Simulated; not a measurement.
# SnLuAu3, PBE with spin-orbit coupling: a self-consistent calculation at fixed positions

Program: an electronic-structure code (development build), plane waves with its own PAW datasets. The cell is a known structure type with other elements put in, at an estimated volume. It was generated, and needn't be a real material.

## Input

Lengths are in Å, energies in eV and positions fractional. Keys for the starting density, mixing and convergence are left out.

```yaml
crystal:
  lattice:
    - [4.450904, 0.0, 0.0]
    - [0.0, 4.450904, 0.0]
    - [0.0, 0.0, 4.450904]
  atoms:
    - { symbol: Sn, position: [0.0, 0.0, 0.0] }
    - { symbol: Lu, position: [0.5, 0.5, 0.5] }
    - { symbol: Au, position: [0.5, 0.0, 0.0] }
    - { symbol: Au, position: [0.0, 0.5, 0.0] }
    - { symbol: Au, position: [0.0, 0.0, 0.5] }
kpoints:
  mp_grid: { grid: [4, 4, 4], shift: [0.5, 0.5, 0.5] }
magnetization:
  noncollinear: true
  spin_orbit: true
scf:
  occupations: { method: fermi_dirac }
hamiltonian:
  pseudopotentials: { kind: paw_fr }
  xc: pbe
basis:
  ecutwfc: 420
```

## Result

- Free energy: -60328.2036 eV per cell, -12065.6407 eV per atom (its zero depends on the PAW datasets)
- Energy extrapolated to zero smearing: -60328.1568 eV per cell
- Valence electrons: 96
- k-points at the start of the run: 4
- Spin: spinor wavefunctions, with every site's spin moment under 0.01 μB

Electrons near each atom are the smooth valence density's integral over a sphere (radii in Å: Sn 1.40, Lu 1.40, Au 1.40). The spheres may overlap, only waves up to 11 Å⁻¹ are summed, and the values aren't ionic charges.

| Atom | Electrons |
|---|---|
| Sn 1 | 14.55 |
| Lu 2 | 22.79 |
| Au 3 | 18.54 |
| Au 4 | 18.54 |
| Au 5 | 18.54 |

Long-wave Fourier components of the smooth valence density, as its integral over the cell times exp(-iG·r), in electrons:

| h k l | d, Å | Re | Im |
|---|---|---|---|
| 0 0 1 | 4.451 | 5.15 | 0.00 |
| 0 1 0 | 4.451 | 5.15 | 0.00 |
| 1 0 0 | 4.451 | 5.15 | 0.00 |
| 0 1 1 | 3.147 | 13.8 | 0.00 |
| 0 1 -1 | 3.147 | 13.8 | 0.00 |
| 1 0 1 | 3.147 | 13.8 | 0.00 |
| 1 0 -1 | 3.147 | 13.8 | 0.00 |
| 1 1 0 | 3.147 | 13.8 | 0.00 |
| 1 -1 0 | 3.147 | 13.8 | 0.00 |
| 1 1 1 | 2.570 | -38.4 | 0.00 |
| 1 1 -1 | 2.570 | -38.4 | 0.00 |
| 1 -1 1 | 2.570 | -38.4 | 0.00 |
| 1 -1 -1 | 2.570 | -38.4 | 0.00 |
| 0 0 2 | 2.225 | 44.8 | 0.00 |

This state isn't known to be the ground state.
